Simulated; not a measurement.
# F6O4S2Cs2, r2SCAN: a self-consistent calculation at fixed positions

Program: an electronic-structure code (development build), plane waves with its own PAW datasets. The cell is a known structure type with other elements put in, at an estimated volume. It was generated, and needn't be a real material.

## Input

Lengths are in Å, energies in eV and positions fractional. Keys for the starting density, mixing and convergence are left out.

```yaml
crystal:
  lattice:
    - [0.0, 6.578791, 0.0]
    - [5.59559, 0.0, 0.0]
    - [2.797795, 3.289396, -7.195203]
  atoms:
    - { symbol: F, position: [0.5, 0.5, 0.5] }
    - { symbol: F, position: [0.5, 0.0, 0.5] }
    - { symbol: O, position: [0.313, 0.304, 0.874] }
    - { symbol: O, position: [0.313, 0.822, 0.874] }
    - { symbol: O, position: [0.687, 0.178, 0.126] }
    - { symbol: O, position: [0.687, 0.696, 0.126] }
    - { symbol: S, position: [0.3864, 0.1364, 0.7272] }
    - { symbol: S, position: [0.6136, 0.8636, 0.2728] }
    - { symbol: F, position: [0.698, 0.161, 0.678] }
    - { symbol: F, position: [0.124, 0.161, 0.678] }
    - { symbol: F, position: [0.302, 0.839, 0.322] }
    - { symbol: F, position: [0.876, 0.839, 0.322] }
    - { symbol: Cs, position: [0.8808, 0.6308, 0.7384] }
    - { symbol: Cs, position: [0.1192, 0.3692, 0.2616] }
kpoints:
  mp_grid: { grid: [3, 4, 3], shift: [0.0, 0.0, 0.5] }
magnetization:
  spin_polarized: false
scf:
  occupations: { method: gaussian, width: 0.1294 }
  lower_state_search: "off"
hamiltonian:
  pseudopotentials: { kind: paw }
  xc: r2scan
basis:
  ecutwfc: 500
```

## Result

- Free energy: -20306.0898 eV per cell, -1450.4350 eV per atom (its zero depends on the PAW datasets)
- Energy extrapolated to zero smearing: -20306.0548 eV per cell
- Valence electrons: 96
- k-points at the start of the run: 14
- Spin: not polarised

Electrons near each atom are the smooth valence density's integral over a sphere (radii in Å: F 0.96, O 0.95, S 1.32, Cs 1.40). The spheres may overlap, only waves up to 11 Å⁻¹ are summed, and the values aren't ionic charges.

| Atom | Electrons |
|---|---|
| F 1 | 6.59 |
| F 2 | 6.59 |
| O 3 | 5.50 |
| O 4 | 5.50 |
| O 5 | 5.50 |
| O 6 | 5.50 |
| S 7 | 5.87 |
| S 8 | 5.87 |
| F 9 | 6.63 |
| F 10 | 6.63 |
| F 11 | 6.63 |
| F 12 | 6.63 |
| Cs 13 | 6.67 |
| Cs 14 | 6.67 |

Long-wave Fourier components of the smooth valence density, as its integral over the cell times exp(-iG·r), in electrons:

| h k l | d, Å | Re | Im |
|---|---|---|---|
| 0 0 1 | 7.195 | -11.5 | 0.00 |
| 1 0 0 | 5.983 | -13.9 | 0.00 |
| 1 0 1 | 5.983 | 13.9 | 0.00 |
| 0 1 0 | 5.215 | 12.2 | 0.00 |
| 0 1 1 | 5.215 | 12.2 | 0.00 |
| 1 0 2 | 3.876 | 3.66 | 0.00 |
| 1 0 -1 | 3.876 | -3.66 | 0.00 |
| 1 1 0 | 3.667 | -9.88 | 0.00 |
| 1 1 2 | 3.667 | 9.88 | 0.00 |
| 1 -1 1 | 3.667 | 9.88 | 0.00 |
| 1 -1 -1 | 3.667 | -9.88 | 0.00 |
| 0 1 2 | 3.642 | -21.3 | 0.00 |
| 0 1 -1 | 3.642 | -21.3 | 0.00 |
| 0 0 2 | 3.598 | -16.6 | 0.00 |

This state isn't known to be the ground state.
